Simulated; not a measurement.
# Pt8P16F, a composed functional: a self-consistent calculation at fixed positions

Program: an electronic-structure code (development build), plane waves with its own PAW datasets. The cell is a crystal's, with a point defect. It was generated, and needn't be a real material. It carries a charge of -1 e.

## Input

Lengths are in Å, energies in eV and positions fractional. Keys for the starting density, mixing and convergence are left out.

```yaml
crystal:
  lattice:
    - [5.774941, 0.027139, -5.747017]
    - [0.022291, 5.756341, -0.004848]
    - [5.770001, 0.017443, 5.742077]
  atoms:
    - { symbol: Pt, position: [0.993798, 0.012806, 0.006442] }
    - { symbol: Pt, position: [0.495363, 0.996953, 0.495699] }
    - { symbol: Pt, position: [0.989485, 0.999672, 0.498741] }
    - { symbol: Pt, position: [0.508539, 0.00901, 0.991092] }
    - { symbol: Pt, position: [0.246882, 0.509178, 0.244357] }
    - { symbol: Pt, position: [0.748249, 0.474706, 0.74972] }
    - { symbol: Pt, position: [0.236, 0.497699, 0.759221] }
    - { symbol: Pt, position: [0.735642, 0.494695, 0.258081] }
    - { symbol: P, position: [0.002789, 0.383184, 0.393541] }
    - { symbol: P, position: [0.502576, 0.367716, 0.883512] }
    - { symbol: P, position: [0.106413, 0.629759, 0.992525] }
    - { symbol: P, position: [0.607139, 0.617929, 0.508164] }
    - { symbol: P, position: [0.137584, 0.131509, 0.748932] }
    - { symbol: P, position: [0.626384, 0.113079, 0.237366] }
    - { symbol: P, position: [0.23114, 0.878895, 0.361226] }
    - { symbol: P, position: [0.759384, 0.88435, 0.862347] }
    - { symbol: P, position: [0.000416, 0.615774, 0.617659] }
    - { symbol: P, position: [0.499295, 0.604674, 0.120317] }
    - { symbol: P, position: [0.391301, 0.383008, 0.49417] }
    - { symbol: P, position: [0.888759, 0.37835, 0.999444] }
    - { symbol: P, position: [0.353166, 0.881178, 0.754492] }
    - { symbol: P, position: [0.865681, 0.883716, 0.256741] }
    - { symbol: P, position: [0.246671, 0.109992, 0.127969] }
    - { symbol: P, position: [0.756731, 0.119766, 0.634677] }
    - { symbol: F, position: [0.198816, 0.182014, 0.397928] }
kpoints:
  mp_grid: { grid: [3, 3, 3], shift: [0.0, 0.0, 0.0] }
magnetization:
  spin_polarized: false
scf:
  occupations: { method: tetrahedron }
  lower_state_search: "off"
hamiltonian:
  pseudopotentials: { kind: paw }
  xc: { exchange: r2scan, correlation: pbe }
total_charge: -1
basis:
  ecutwfc: 500
```

## Result

- Free energy: -113231.8621 eV per cell, -4529.2745 eV per atom (its zero depends on the PAW datasets)
- Valence electrons: 232
- k-points at the start of the run: 14
- Spin: not polarised

Electrons near each atom are the smooth valence density's integral over a sphere (radii in Å: Pt 1.40, P 1.39, F 0.96). The spheres may overlap, only waves up to 11 Å⁻¹ are summed, and the values aren't ionic charges.

| Atom | Electrons |
|---|---|
| Pt 1 | 17.52 |
| Pt 2 | 17.31 |
| Pt 3 | 17.61 |
| Pt 4 | 17.48 |
| Pt 5 | 17.44 |
| Pt 6 | 17.45 |
| Pt 7 | 17.49 |
| Pt 8 | 17.34 |
| P 9 | 5.04 |
| P 10 | 4.99 |
| P 11 | 4.99 |
| P 12 | 4.99 |
| P 13 | 4.96 |
| P 14 | 4.92 |
| P 15 | 5.42 |
| P 16 | 4.86 |
| P 17 | 4.94 |
| P 18 | 4.88 |
| P 19 | 4.93 |
| P 20 | 4.97 |
| P 21 | 4.83 |
| P 22 | 4.87 |
| P 23 | 4.88 |
| P 24 | 5.08 |
| F 25 | 7.02 |

Long-wave Fourier components of the smooth valence density, as the integral over the cell of the density times exp(-iG·r), in electrons:

| h k l | d, Å | Re | Im |
|---|---|---|---|
| 1 0 0 | 8.147 | 3.21 | -4.57 |
| 0 0 1 | 8.140 | -4.55 | -3.84 |
| 1 0 1 | 5.772 | -5.56 | 3.90 |
| 0 1 0 | 5.756 | 2.95 | -10.3 |
| 1 0 -1 | 5.745 | 2.40 | 3.03 |
| 1 1 0 | 4.716 | -0.38 | -2.03 |
| 0 1 1 | 4.709 | -2.12 | 0.10 |
| 0 1 -1 | 4.690 | -1.83 | 3.79 |
| 1 -1 0 | 4.686 | 2.84 | 1.02 |
| 1 1 1 | 4.092 | 0.90 | 5.85 |
| 2 0 0 | 4.074 | -3.81 | -7.41 |
| 0 0 2 | 4.070 | 1.80 | 8.95 |
| 1 1 -1 | 4.069 | 5.51 | 6.13 |
| 1 -1 -1 | 4.063 | -4.97 | 10.1 |

This state isn't known to be the ground state.
